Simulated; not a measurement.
# La2S2, HSE06: a self-consistent calculation at fixed positions

Program: an electronic-structure code (development build), plane waves with its own PAW datasets. The cell is strained, with displaced atoms. It was generated, and needn't be a real material.

## Input

Lengths are in Å, energies in eV and positions fractional. Keys for the starting density, mixing and convergence are left out.

```yaml
crystal:
  lattice:
    - [-2.93608, -0.051748, 2.865255]
    - [2.898036, 0.024705, 2.827211]
    - [0.076453, 5.672112, -0.027043]
  atoms:
    - { symbol: La, position: [0.083418, 0.969882, 0.988622] }
    - { symbol: La, position: [0.48707, 0.4892, 0.501261] }
    - { symbol: S, position: [0.001441, 0.988829, 0.512716] }
    - { symbol: S, position: [0.483899, 0.548579, 0.989843] }
kpoints:
  mp_grid: { grid: [3, 3, 2], shift: [0, 0, 0] }
magnetization:
  spin_polarized: false
scf:
  occupations: { method: fermi_dirac, width: 0.0155 }
hamiltonian:
  pseudopotentials: { kind: paw }
  xc: hse06
basis:
  ecutwfc: 420
```

## Result

The hybrid ran on the mesh above. Its free energy and density were then corrected to a 5×5×3 mesh, by adding the change that a PBE run showed between the two meshes.

- Free energy: -14321.9717 eV per cell, -3580.4929 eV per atom (its zero depends on the PAW datasets)
- Valence electrons: 34
- k-points at the start of the run: 10
- Spin: not polarised

Electrons near each atom are the smooth valence density's integral over a sphere (radii in Å: La 1.40, S 1.32). The spheres may overlap, only waves up to 11 Å⁻¹ are summed, and the values aren't ionic charges.

| Atom | Electrons |
|---|---|
| La 1 | 8.42 |
| La 2 | 8.27 |
| S 3 | 5.54 |
| S 4 | 5.67 |

Long-wave Fourier components of the smooth valence density, as its integral over the cell times exp(-iG·r), in electrons:

| h k l | d, Å | Re | Im |
|---|---|---|---|
| 0 0 1 | 5.670 | -0.02 | 1.33 |
| 1 0 0 | 4.100 | -0.77 | -4.07 |
| 0 1 0 | 4.047 | 0.11 | 2.22 |
| 1 0 -1 | 3.363 | 2.33 | -2.64 |
| 0 1 1 | 3.313 | 3.02 | 2.30 |
| 1 0 1 | 3.283 | 2.63 | -1.95 |
| 0 1 -1 | 3.276 | 3.24 | 1.57 |
| 1 -1 0 | 2.916 | 11.6 | -1.62 |
| 1 1 0 | 2.846 | 11.9 | -1.01 |
| 0 0 2 | 2.835 | 11.8 | 0.38 |
| 1 -1 -1 | 2.622 | -1.02 | -1.54 |
| 1 -1 1 | 2.566 | -0.77 | -0.49 |
| 1 1 -1 | 2.553 | -0.17 | -2.40 |
| 1 1 1 | 2.534 | -0.01 | -1.32 |

This state isn't known to be the ground state.
